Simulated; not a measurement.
# Eu2Os3B5, a composed functional: a self-consistent calculation at fixed positions

Program: an electronic-structure code (development build), plane waves with its own PAW datasets. The cell is strained, with displaced atoms. It was generated, and needn't be a real material.

## Input

Lengths are in Å, energies in eV and positions fractional. Keys for the starting density, mixing and convergence are left out.

```yaml
crystal:
  lattice:
    - [-0.076511, 3.996398, 0.002024]
    - [0.597422, -2.007715, 5.310643]
    - [6.699665, -2.122805, -0.1143]
  atoms:
    - { symbol: Eu, position: [0.040993, 0.427476, 0.248362] }
    - { symbol: Eu, position: [0.400303, 0.528615, 0.77903] }
    - { symbol: Os, position: [0.801393, 0.852335, 0.410618] }
    - { symbol: Os, position: [0.621802, 0.117209, 0.597907] }
    - { symbol: B, position: [0.511284, 0.09697, 0.893415] }
    - { symbol: B, position: [0.544437, 0.963555, 0.126618] }
    - { symbol: Os, position: [0.001205, 0.011639, 0.007593] }
    - { symbol: B, position: [0.727506, 0.505577, 0.47514] }
    - { symbol: B, position: [0.328231, 0.969393, 0.30366] }
    - { symbol: B, position: [0.027864, 0.987745, 0.693489] }
kpoints:
  mp_grid: { grid: [5, 4, 3], shift: [0.0, 0.5, 0.5] }
magnetization:
  spin_polarized: false
scf:
  occupations: { method: fermi_dirac }
  lower_state_search: "off"
hamiltonian:
  pseudopotentials: { kind: paw }
  xc: { exchange: { rpbe: 0.44, rpw86: 0.56 }, correlation: pbe }
basis:
  ecutwfc: 420
```

## Result

- Free energy: -52688.7895 eV per cell, -5268.8790 eV per atom (its zero depends on the PAW datasets)
- Energy extrapolated to zero smearing: -52688.2199 eV per cell
- Valence electrons: 97
- k-points at the start of the run: 30
- Spin: not polarised

Electrons near each atom are the smooth valence density's integral over a sphere (radii in Å: Eu 1.40, Os 1.40, B 1.15). The spheres may overlap, only waves up to 11 Å⁻¹ are summed, and the values aren't ionic charges.

| Atom | Electrons |
|---|---|
| Eu 1 | 14.84 |
| Eu 2 | 14.78 |
| Os 3 | 15.58 |
| Os 4 | 15.34 |
| B 5 | 3.35 |
| B 6 | 3.60 |
| Os 7 | 15.31 |
| B 8 | 3.27 |
| B 9 | 3.38 |
| B 10 | 3.41 |

Long-wave Fourier components of the smooth valence density, as its integral over the cell times exp(-iG·r), in electrons:

| h k l | d, Å | Re | Im |
|---|---|---|---|
| 0 0 1 | 6.633 | -7.11 | -0.95 |
| 0 1 0 | 5.320 | 11.6 | -3.00 |
| 0 1 1 | 4.340 | 3.28 | -3.14 |
| 0 1 -1 | 3.983 | -3.40 | -2.64 |
| 1 -1 -1 | 3.663 | 8.40 | -5.42 |
| 1 0 -1 | 3.603 | 5.94 | 7.15 |
| 1 0 0 | 3.595 | 5.30 | 8.68 |
| 1 -1 0 | 3.539 | 7.21 | 15.9 |
| 0 0 2 | 3.317 | -3.24 | 2.58 |
| 1 -1 -2 | 2.953 | 12.5 | -27.6 |
| 0 1 2 | 2.932 | 15.5 | -3.55 |
| 1 0 -2 | 2.862 | 4.33 | 12.0 |
| 1 0 1 | 2.849 | 11.5 | -33.1 |
| 1 -1 1 | 2.767 | 8.28 | 6.31 |

This state isn't known to be the ground state.
